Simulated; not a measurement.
# GaHGeCaTe4Pr2Se2, PBE: a self-consistent calculation at fixed positions

Program: an electronic-structure code (development build), plane waves with its own PAW datasets. The cell is a stack of two films. It was generated, and needn't be a real material.

## Input

Lengths are in Å, energies in eV and positions fractional. Keys for the starting density, mixing and convergence are left out.

```yaml
crystal:
  lattice:
    - [4.304593, -0.00028, 0.000209]
    - [0.000301, -4.599727, 0.001501]
    - [0.000822, -0.00549, 16.914523]
  atoms:
    - { symbol: Ga, position: [0.994684, 0.549868, 0.037032] }
    - { symbol: H, position: [0.983479, 0.915076, 0.037243] }
    - { symbol: Ge, position: [0.971692, 0.395609, 0.187455] }
    - { symbol: Ca, position: [0.482097, 0.987586, 0.11455] }
    - { symbol: Te, position: [0.988295, 0.715076, 0.861156] }
    - { symbol: Te, position: [0.509903, 0.217257, 0.352726] }
    - { symbol: Te, position: [0.995459, 0.723119, 0.352798] }
    - { symbol: Te, position: [0.484079, 0.215219, 0.86167] }
    - { symbol: Pr, position: [0.482933, 0.715402, 0.712238] }
    - { symbol: Pr, position: [0.975484, 0.218863, 0.502064] }
    - { symbol: Se, position: [0.479549, 0.712589, 0.54288] }
    - { symbol: Se, position: [0.981021, 0.212359, 0.672754] }
kpoints:
  mp_grid: { grid: [4, 4, 1], shift: [0.0, 0.5, 0.0] }
magnetization:
  spin_polarized: false
scf:
  occupations: { method: fermi_dirac }
  lower_state_search: "off"
hamiltonian:
  pseudopotentials: { kind: paw }
  xc: pbe
basis:
  ecutwfc: 420
```

## Result

- Free energy: -62644.9255 eV per cell, -5220.4105 eV per atom (its zero depends on the PAW datasets)
- Energy extrapolated to zero smearing: -62644.3872 eV per cell
- Valence electrons: 160
- k-points at the start of the run: 8
- Spin: not polarised

Electrons near each atom are the smooth valence density's integral over a sphere (radii in Å: Ga 1.40, H 0.66, Ge 1.40, Ca 1.40, Te 1.40, Pr 1.40, Se 1.40). The spheres may overlap, only waves up to 11 Å⁻¹ are summed, and the values aren't ionic charges.

| Atom | Electrons |
|---|---|
| Ga 1 | 11.89 |
| H 2 | 0.66 |
| Ge 3 | 12.60 |
| Ca 4 | 8.35 |
| Te 5 | 14.05 |
| Te 6 | 14.04 |
| Te 7 | 14.03 |
| Te 8 | 14.02 |
| Pr 9 | 10.34 |
| Pr 10 | 10.34 |
| Se 11 | 15.03 |
| Se 12 | 15.02 |

Long-wave Fourier components of the smooth valence density, as its integral over the cell times exp(-iG·r), in electrons:

| h k l | d, Å | Re | Im |
|---|---|---|---|
| 0 0 1 | 16.915 | -10.8 | 7.14 |
| 0 0 2 | 8.457 | -3.82 | 7.49 |
| 0 0 3 | 5.638 | -3.67 | -4.42 |
| 0 1 0 | 4.600 | -11.3 | -2.79 |
| 0 1 1 | 4.439 | -12.4 | 6.84 |
| 0 1 -1 | 4.438 | -2.17 | -4.60 |
| 1 0 0 | 4.305 | 15.7 | 2.71 |
| 0 0 4 | 4.229 | -28.4 | -13.3 |
| 1 0 1 | 4.172 | 12.9 | -8.37 |
| 1 0 -1 | 4.171 | 8.06 | 7.59 |
| 0 1 2 | 4.042 | -5.76 | 15.1 |
| 0 1 -2 | 4.040 | 0.86 | 7.46 |
| 1 0 2 | 3.836 | -2.22 | -8.43 |
| 1 0 -2 | 3.836 | -2.64 | 5.08 |

This state isn't known to be the ground state.
